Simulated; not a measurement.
# Ag2Dy2, HSE06: a self-consistent calculation at fixed positions

Program: an electronic-structure code (development build), plane waves with its own PAW datasets. The cell is a known structure type with other elements put in, at an estimated volume. It was generated, and needn't be a real material.

## Input

Lengths are in Å, energies in eV and positions fractional. Keys for the starting density, mixing and convergence are left out.

```yaml
crystal:
  lattice:
    - [0.0, 3.743066, 3.743066]
    - [3.743066, 0.0, 3.743066]
    - [3.743066, 3.743066, 0.0]
  atoms:
    - { symbol: Ag, position: [0.5, 0.5, 0.5], spin: 0.0 }
    - { symbol: Ag, position: [0.75, 0.75, 0.75], spin: 0.0 }
    - { symbol: Dy, position: [0.0, 0.0, 0.0], spin: 5.0 }
    - { symbol: Dy, position: [0.25, 0.25, 0.25], spin: 5.0 }
kpoints:
  mp_grid: { grid: [4, 4, 4], shift: [0, 0, 0] }
magnetization:
  spin_polarized: true
scf:
  occupations: { method: fermi_dirac, width: 0.0584 }
hamiltonian:
  pseudopotentials: { kind: paw }
  xc: hse06
basis:
  ecutwfc: 420
```

## Result

- Free energy: -36399.9593 eV per cell, -9099.9898 eV per atom (its zero depends on the PAW datasets)
- Energy extrapolated to zero smearing: -36399.9430 eV per cell
- Valence electrons: 78
- k-points at the start of the run: 8
- Spin: collinear
- Total spin moment of the cell: about 10.6 μB

Electrons near each atom are the smooth valence density's integral over a sphere (radii in Å: Ag 1.40, Dy 1.40). The spheres may overlap, only waves up to 11 Å⁻¹ are summed, and the values aren't ionic charges. The spin moments are the program's own, from other spheres that don't overlap.

| Atom | Electrons | Spin moment, μB |
|---|---|---|
| Ag 1 | 17.98 | -0.01 |
| Ag 2 | 17.98 | -0.01 |
| Dy 3 | 17.65 | 5.18 |
| Dy 4 | 17.65 | 5.18 |

Long-wave Fourier components of the smooth valence density, as its integral over the cell times exp(-iG·r), in electrons:

| h k l | d, Å | Re | Im |
|---|---|---|---|
| 0 1 0 | 4.322 | -0.21 | 0.21 |
| 1 0 0 | 4.322 | -0.19 | 0.19 |
| 0 0 1 | 4.322 | -0.21 | 0.21 |
| 1 1 1 | 4.322 | -0.21 | -0.21 |
| 1 -1 0 | 2.647 | 45.3 | 0.00 |
| 0 1 -1 | 2.647 | 45.3 | 0.00 |
| 1 0 -1 | 2.647 | 45.3 | 0.00 |
| 1 2 1 | 2.647 | 45.3 | 0.00 |
| 2 1 1 | 2.647 | 45.3 | 0.00 |
| 1 1 2 | 2.647 | 45.3 | 0.00 |
| 0 2 1 | 2.257 | 0.11 | 0.11 |
| 1 1 -1 | 2.257 | 0.11 | -0.11 |
| 1 2 0 | 2.257 | 0.10 | 0.10 |
| 1 -1 1 | 2.257 | 0.11 | -0.11 |

This state isn't known to be the ground state. A hybrid can settle in a wrong state on a partly filled d or f shell, so these values are doubtful.
